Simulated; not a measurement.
# O7Be4Te, r2SCAN with spin-orbit coupling: a self-consistent calculation at fixed positions

Program: an electronic-structure code (development build), plane waves with its own PAW datasets. The cell is strained, with displaced atoms. It was generated, and needn't be a real material.

## Input

Lengths are in Å, energies in eV and positions fractional. Keys for the starting density, mixing and convergence are left out.

```yaml
crystal:
  lattice:
    - [-0.009952, 3.867674, 3.800172]
    - [3.806868, -0.004895, 3.795115]
    - [3.771784, 3.827532, 0.03019]
  atoms:
    - { symbol: O, position: [0.760414, 0.78749, 0.736079] }
    - { symbol: O, position: [0.758429, 0.28913, 0.21807] }
    - { symbol: O, position: [0.716643, 0.290417, 0.752806] }
    - { symbol: O, position: [0.258287, 0.767656, 0.730479] }
    - { symbol: O, position: [0.272013, 0.764996, 0.232979] }
    - { symbol: O, position: [0.71192, 0.700695, 0.251242] }
    - { symbol: O, position: [0.252446, 0.212168, 0.785252] }
    - { symbol: Be, position: [0.584606, 0.631659, 0.656355] }
    - { symbol: Be, position: [0.156194, 0.568298, 0.622251] }
    - { symbol: Be, position: [0.647812, 0.648878, 0.088101] }
    - { symbol: Be, position: [0.642342, 0.136339, 0.620744] }
    - { symbol: Te, position: [0.020018, 0.011375, 0.992313] }
kpoints:
  mp_grid: { grid: [4, 4, 4], shift: [0.0, 0.5, 0.0] }
magnetization:
  noncollinear: true
  spin_orbit: true
scf:
  occupations: { method: fermi_dirac }
hamiltonian:
  pseudopotentials: { kind: paw_fr }
  xc: r2scan
basis:
  ecutwfc: 500
```

## Result

- Free energy: -11340.5338 eV per cell, -945.0445 eV per atom (its zero depends on the PAW datasets)
- Energy extrapolated to zero smearing: -11340.5333 eV per cell
- Valence electrons: 66
- k-points at the start of the run: 32
- Spin: spinor wavefunctions, with every site's spin moment under 0.01 μB

Electrons near each atom are the smooth valence density's integral over a sphere (radii in Å: O 0.95, Be 1.31, Te 1.40). The spheres may overlap, only waves up to 11 Å⁻¹ are summed, and the values aren't ionic charges.

| Atom | Electrons |
|---|---|
| O 1 | 5.96 |
| O 2 | 5.88 |
| O 3 | 5.89 |
| O 4 | 5.93 |
| O 5 | 5.88 |
| O 6 | 5.89 |
| O 7 | 6.17 |
| Be 8 | 4.87 |
| Be 9 | 3.44 |
| Be 10 | 6.87 |
| Be 11 | 4.33 |
| Te 12 | 15.62 |

Long-wave Fourier components of the smooth valence density, as the integral over the cell of the density times exp(-iG·r), in electrons:

| h k l | d, Å | Re | Im |
|---|---|---|---|
| 1 0 0 | 4.418 | 7.21 | 5.07 |
| 0 1 0 | 4.411 | 9.52 | 5.83 |
| 1 1 1 | 4.404 | 5.57 | -8.80 |
| 0 0 1 | 4.357 | 12.3 | 7.30 |
| 1 0 1 | 3.850 | 15.5 | -0.69 |
| 0 1 1 | 3.794 | 15.4 | 1.10 |
| 1 1 0 | 3.782 | 16.1 | -8.16 |
| 1 -1 0 | 2.718 | 4.55 | -3.58 |
| 2 1 1 | 2.711 | 4.92 | -7.33 |
| 1 2 1 | 2.688 | 4.88 | -7.92 |
| 1 1 2 | 2.686 | 3.33 | -0.48 |
| 0 1 -1 | 2.686 | 3.98 | -6.13 |
| 1 0 -1 | 2.670 | 3.97 | -1.89 |
| 2 0 1 | 2.327 | 6.43 | -5.16 |

This state isn't known to be the ground state.
